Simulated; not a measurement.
# TbIr2Si2, PBE: a self-consistent calculation at fixed positions

Program: an electronic-structure code (development build), plane waves with its own PAW datasets. The cell is a known structure type with other elements put in, at an estimated volume. It was generated, and needn't be a real material.

## Input

Lengths are in Å, energies in eV and positions fractional. Keys for the starting density, mixing and convergence are left out.

```yaml
crystal:
  lattice:
    - [0.0, 4.19672339, 0.0]
    - [4.19672339, 0.0, 0.0]
    - [2.09836119, 2.09836119, -4.86703281]
  atoms:
    - { symbol: Tb, position: [0.0, 0.0, 0.0] }
    - { symbol: Ir, position: [0.75, 0.25, 0.5] }
    - { symbol: Ir, position: [0.25, 0.75, 0.5] }
    - { symbol: Si, position: [0.362, 0.362, 0.276] }
    - { symbol: Si, position: [0.638, 0.638, 0.724] }
kpoints:
  mp_grid: { grid: [5, 5, 4], shift: [0.0, 0.0, 0.5] }
magnetization:
  spin_polarized: true
scf:
  occupations: { method: cold, width: 0.0378 }
hamiltonian:
  pseudopotentials: { kind: paw }
  xc: pbe
basis:
  ecutwfc: 420
```

## Result

- Free energy: -35090.7154 eV per cell, -7018.1431 eV per atom (its zero depends on the PAW datasets)
- Energy extrapolated to zero smearing: -35090.7152 eV per cell
- Valence electrons: 61
- k-points at the start of the run: 50 (the crystal's symmetry wasn't imposed)
- Spin: collinear
- Total spin moment of the cell: about 5.8 μB

Electrons near each atom are the smooth valence density's integral over a sphere (radii in Å: Tb 1.40, Ir 1.40, Si 1.40). The spheres may overlap, only waves up to 11 Å⁻¹ are summed, and the values aren't ionic charges. The spin moments are the program's own, from other spheres that don't overlap.

| Atom | Electrons | Spin moment, μB |
|---|---|---|
| Tb 1 | 16.73 | 5.79 |
| Ir 2 | 16.30 | 0.00 |
| Ir 3 | 16.30 | 0.00 |
| Si 4 | 4.05 | -0.01 |
| Si 5 | 4.05 | -0.01 |

Long-wave Fourier components of the smooth valence density, as its integral over the cell times exp(-iG·r), in electrons:

| h k l | d, Å | Re | Im |
|---|---|---|---|
| 0 0 1 | 4.867 | -13.0 | 0.00 |
| 0 1 0 | 3.854 | 11.2 | 0.00 |
| 1 0 0 | 3.854 | 11.2 | 0.00 |
| 0 1 1 | 3.854 | 11.2 | 0.00 |
| 1 0 1 | 3.854 | 11.2 | 0.00 |
| 1 -1 0 | 2.967 | -6.31 | 0.00 |
| 1 1 1 | 2.967 | -6.31 | 0.00 |
| 0 1 -1 | 2.567 | 11.1 | 0.00 |
| 1 0 -1 | 2.567 | 11.1 | 0.00 |
| 0 1 2 | 2.567 | 11.1 | 0.00 |
| 1 0 2 | 2.567 | 11.1 | 0.00 |
| 1 1 0 | 2.534 | 26.1 | 0.00 |
| 1 -1 1 | 2.534 | 26.1 | 0.00 |
| 1 -1 -1 | 2.534 | 26.1 | 0.00 |

This state isn't known to be the ground state. An open f shell has many self-consistent states, and a run often ends in a higher one.
